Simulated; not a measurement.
# Si2Pd2Th, LDA with spin-orbit coupling: a self-consistent calculation at fixed positions

Program: an electronic-structure code (development build), plane waves with its own PAW datasets. The cell is a known structure type with other elements put in, at an estimated volume. It was generated, and needn't be a real material.

## Input

Lengths are in Å, energies in eV and positions fractional. Keys for the starting density, mixing and convergence are left out.

```yaml
crystal:
  lattice:
    - [0.0, 4.200388, 0.0]
    - [4.200388, 0.0, 0.0]
    - [2.100194, 2.100194, -4.829296]
  atoms:
    - { symbol: Si, position: [0.375, 0.375, 0.25] }
    - { symbol: Si, position: [0.625, 0.625, 0.75] }
    - { symbol: Pd, position: [0.75, 0.25, 0.5], spin: 1, spin_axis: [0.37043, 0.37043, -0.8518] }
    - { symbol: Pd, position: [0.25, 0.75, 0.5], spin: 1, spin_axis: [0.37043, 0.37043, -0.8518] }
    - { symbol: Th, position: [0.0, 0.0, 0.0] }
kpoints:
  mp_grid: { grid: [5, 5, 4], shift: [0.0, 0.0, 0.5] }
magnetization:
  noncollinear: true
  spin_orbit: true
scf:
  occupations: { method: gaussian, width: 0.0245 }
hamiltonian:
  pseudopotentials: { kind: paw_fr }
  xc: lda
basis:
  ecutwfc: 420
```

## Result

- Free energy: -27857.6457 eV per cell, -5571.5291 eV per atom (its zero depends on the PAW datasets)
- Energy extrapolated to zero smearing: -27857.6450 eV per cell
- Valence electrons: 56
- k-points at the start of the run: 30
- Spin: spinor wavefunctions, with every site's spin moment under 0.01 μB

Electrons near each atom are the smooth valence density's integral over a sphere (radii in Å: Si 1.40, Pd 1.40, Th 1.40). The spheres may overlap, only waves up to 11 Å⁻¹ are summed, and the values aren't ionic charges.

| Atom | Electrons |
|---|---|
| Si 1 | 3.82 |
| Si 2 | 3.82 |
| Pd 3 | 17.70 |
| Pd 4 | 17.70 |
| Th 5 | 8.53 |

Long-wave Fourier components of the smooth valence density, as its integral over the cell times exp(-iG·r), in electrons:

| h k l | d, Å | Re | Im |
|---|---|---|---|
| 0 0 1 | 4.829 | -22.6 | 0.00 |
| 0 1 0 | 3.852 | 3.13 | 0.00 |
| 0 1 1 | 3.852 | 3.13 | 0.00 |
| 1 0 0 | 3.852 | 3.13 | 0.00 |
| 1 0 1 | 3.852 | 3.13 | 0.00 |
| 1 1 1 | 2.970 | -17.3 | 0.00 |
| 1 -1 0 | 2.970 | -17.3 | 0.00 |
| 0 1 2 | 2.555 | 3.40 | 0.00 |
| 0 1 -1 | 2.555 | 3.40 | 0.00 |
| 1 0 2 | 2.555 | 3.40 | 0.00 |
| 1 0 -1 | 2.555 | 3.40 | 0.00 |
| 1 1 0 | 2.530 | 22.4 | 0.00 |
| 1 1 2 | 2.530 | 22.4 | 0.00 |
| 1 -1 1 | 2.530 | 22.4 | 0.00 |

This state isn't known to be the ground state.
